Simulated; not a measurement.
# ZnLa, HSE06: a self-consistent calculation at fixed positions

Program: an electronic-structure code (development build), plane waves with its own PAW datasets. The cell is a known structure type with other elements put in, then strained and with its atoms displaced. It was generated, and needn't be a real material.

## Input

Lengths are in Å, energies in eV and positions fractional. Keys for the starting density, mixing and convergence are left out.

```yaml
crystal:
  lattice:
    - [3.797374, -0.002872, 0.001254]
    - [-0.002872, 3.789752, 0.003521]
    - [0.001254, 0.003521, 3.789097]
  atoms:
    - { symbol: Zn, position: [0.527654, 0.572096, 0.469325] }
    - { symbol: La, position: [0.032489, 0.979686, 0.952287] }
kpoints:
  mp_grid: { grid: [3, 3, 3], shift: [0, 0, 0] }
magnetization:
  spin_polarized: false
scf:
  occupations: { method: fermi_dirac }
hamiltonian:
  pseudopotentials: { kind: paw }
  xc: hse06
basis:
  ecutwfc: 420
```

## Result

The hybrid ran on the mesh above. Its free energy and density were then corrected to a 5×5×5 mesh, by adding the change that a PBE run showed between the two meshes.

- Free energy: -9574.0284 eV per cell, -4787.0142 eV per atom (its zero depends on the PAW datasets)
- Valence electrons: 23
- k-points at the start of the run: 14
- Spin: not polarised

Electrons near each atom are the smooth valence density's integral over a sphere (radii in Å: Zn 1.40, La 1.40). The spheres may overlap, only waves up to 11 Å⁻¹ are summed, and the values aren't ionic charges.

| Atom | Electrons |
|---|---|
| Zn 1 | 11.18 |
| La 2 | 8.20 |

Long-wave Fourier components of the smooth valence density, as its integral over the cell times exp(-iG·r), in electrons:

| h k l | d, Å | Re | Im |
|---|---|---|---|
| 1 0 0 | 3.797 | -3.92 | 0.52 |
| 0 1 0 | 3.790 | -3.05 | 4.90 |
| 0 0 1 | 3.789 | -4.04 | -0.18 |
| 1 -1 0 | 2.684 | 10.6 | 1.16 |
| 1 0 1 | 2.683 | 11.0 | 0.45 |
| 0 1 1 | 2.682 | 10.5 | -0.74 |
| 1 0 -1 | 2.681 | 10.1 | -4.35 |
| 1 1 0 | 2.680 | 9.53 | -4.88 |
| 0 1 -1 | 2.677 | 9.41 | -5.31 |
| 1 -1 -1 | 2.191 | -5.18 | -1.78 |
| 1 1 1 | 2.190 | -4.23 | 3.32 |
| 1 -1 1 | 2.190 | -4.08 | -3.17 |
| 1 1 -1 | 2.186 | -2.80 | 4.25 |
| 2 0 0 | 1.899 | 6.82 | -2.54 |

This state isn't known to be the ground state.
